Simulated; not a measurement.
# O8Mg2K4Si2, a composed functional: a self-consistent calculation at fixed positions

Program: an electronic-structure code (development build), plane waves with its own PAW datasets. The cell is a known structure type with other elements put in, at an estimated volume. It was generated, and needn't be a real material.

## Input

Lengths are in Å, energies in eV and positions fractional. Keys for the starting density, mixing and convergence are left out.

```yaml
crystal:
  lattice:
    - [7.717128, 0.0, 0.0]
    - [0.0, 6.032891, 0.0]
    - [0.003025, 0.0, 5.786471]
  atoms:
    - { symbol: O, position: [0.71678, 0.60026, 0.43548] }
    - { symbol: O, position: [0.21678, 0.39974, 0.93548] }
    - { symbol: O, position: [0.27791, 0.71452, 0.31204] }
    - { symbol: O, position: [0.77791, 0.28548, 0.81204] }
    - { symbol: Mg, position: [0.0, 0.18612, 0.0] }
    - { symbol: Mg, position: [0.5, 0.81388, 0.5] }
    - { symbol: O, position: [0.93827, 0.21182, 0.36245] }
    - { symbol: O, position: [0.43827, 0.78818, 0.86245] }
    - { symbol: O, position: [0.55832, 0.15553, 0.42645] }
    - { symbol: O, position: [0.05832, 0.84447, 0.92645] }
    - { symbol: K, position: [0.49469, 0.18565, 0.98922] }
    - { symbol: K, position: [0.99469, 0.81435, 0.48922] }
    - { symbol: K, position: [0.7499, 0.6718, 0.98468] }
    - { symbol: K, position: [0.2499, 0.3282, 0.48468] }
    - { symbol: Si, position: [0.24768, 0.68748, 0.00561] }
    - { symbol: Si, position: [0.74768, 0.31252, 0.50561] }
kpoints:
  mp_grid: { grid: [3, 3, 3], shift: [0.0, 0.5, 0.0] }
magnetization:
  spin_polarized: false
scf:
  occupations: { method: fermi_dirac }
  lower_state_search: "off"
hamiltonian:
  pseudopotentials: { kind: paw }
  xc: { exchange: r2scan, correlation: pbesol }
basis:
  ecutwfc: 500
```

## Result

- Free energy: -15899.5703 eV per cell, -993.7231 eV per atom (its zero depends on the PAW datasets)
- Energy extrapolated to zero smearing: -15899.5703 eV per cell
- Valence electrons: 112
- k-points at the start of the run: 10
- Spin: not polarised

Electrons near each atom are the smooth valence density's integral over a sphere (radii in Å: O 0.95, Mg 1.40, K 1.40, Si 1.40). The spheres may overlap, only waves up to 11 Å⁻¹ are summed, and the values aren't ionic charges.

| Atom | Electrons |
|---|---|
| O 1 | 5.74 |
| O 2 | 5.74 |
| O 3 | 5.75 |
| O 4 | 5.75 |
| Mg 5 | 9.03 |
| Mg 6 | 9.03 |
| O 7 | 5.74 |
| O 8 | 5.74 |
| O 9 | 5.73 |
| O 10 | 5.73 |
| K 11 | 7.94 |
| K 12 | 7.94 |
| K 13 | 7.90 |
| K 14 | 7.90 |
| Si 15 | 4.84 |
| Si 16 | 4.84 |

Long-wave Fourier components of the smooth valence density, as the integral over the cell of the density times exp(-iG·r), in electrons:

| h k l | d, Å | Re | Im |
|---|---|---|---|
| 0 1 0 | 6.033 | 0.90 | 0.00 |
| 1 1 0 | 4.753 | 3.08 | -7.17 |
| 1 -1 0 | 4.753 | -3.08 | 7.17 |
| 1 0 1 | 4.631 | 6.06 | -4.56 |
| 1 0 -1 | 4.628 | 10.6 | -1.70 |
| 0 1 1 | 4.176 | 0.12 | -6.99 |
| 0 1 -1 | 4.176 | -0.12 | -6.99 |
| 2 0 0 | 3.859 | 8.39 | 0.43 |
| 1 1 1 | 3.673 | 3.95 | -1.26 |
| 1 -1 1 | 3.673 | 3.95 | -1.26 |
| 1 1 -1 | 3.672 | 1.73 | 0.18 |
| 1 -1 -1 | 3.672 | 1.73 | 0.18 |
| 2 1 0 | 3.251 | 30.8 | 0.75 |
| 2 -1 0 | 3.251 | 30.8 | 0.75 |

This state isn't known to be the ground state.
